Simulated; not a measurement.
# B, r2SCAN: a self-consistent calculation at fixed positions

Program: an electronic-structure code (development build), plane waves with its own PAW datasets. The system is an isolated atom, molecule or cluster in a periodic box.

## Input

Lengths are in Å, energies in eV and positions fractional. Keys for the starting density, mixing and convergence are left out.

```yaml
crystal:
  lattice:
    - [9.47429, 0.0, 0.0]
    - [0.0, 11.661534, 0.0]
    - [0.0, 0.0, 9.852657]
  atoms:
    - { symbol: B, position: [0.689537, 0.940003, 0.948637] }
kpoints:
  mp_grid: { grid: [1, 1, 1], shift: [0.0, 0.0, 0.0] }
magnetization:
  spin_polarized: false
scf:
  occupations: { method: fermi_dirac }
  lower_state_search: "off"
hamiltonian:
  pseudopotentials: { kind: paw }
  xc: r2scan
basis:
  ecutwfc: 500
```

## Result

- Free energy: -149.7972 eV per cell, -149.7972 eV per atom (its zero depends on the PAW datasets)
- Energy extrapolated to zero smearing: -149.6620 eV per cell
- Valence electrons: 3
- k-points at the start of the run: 1
- Spin: not polarised

Electrons near each atom are the smooth valence density's integral over a sphere (radii in Å: B 1.15). The spheres may overlap, only waves up to 11 Å⁻¹ are summed, and the values aren't ionic charges.

| Atom | Electrons |
|---|---|
| B 1 | 1.86 |

Long-wave Fourier components of the smooth valence density, as its integral over the cell times exp(-iG·r), in electrons:

| h k l | d, Å | Re | Im |
|---|---|---|---|
| 0 1 0 | 11.662 | 2.60 | 1.03 |
| 0 0 1 | 9.853 | 2.58 | 0.86 |
| 1 0 0 | 9.474 | -1.00 | 2.50 |
| 0 1 1 | 7.526 | 1.94 | 1.63 |
| 0 1 -1 | 7.526 | 2.53 | 0.14 |
| 1 1 0 | 7.353 | -1.73 | 1.83 |
| 1 -1 0 | 7.353 | -0.01 | 2.51 |
| 1 0 1 | 6.829 | -1.58 | 1.87 |
| 1 0 -1 | 6.829 | -0.14 | 2.44 |
| 1 1 1 | 5.893 | -2.02 | 1.08 |
| 1 1 -1 | 5.893 | -0.96 | 2.07 |
| 1 -1 1 | 5.893 | -0.73 | 2.17 |
| 1 -1 -1 | 5.893 | 0.72 | 2.17 |
| 0 2 0 | 5.831 | 1.66 | 1.55 |

This state isn't known to be the ground state.
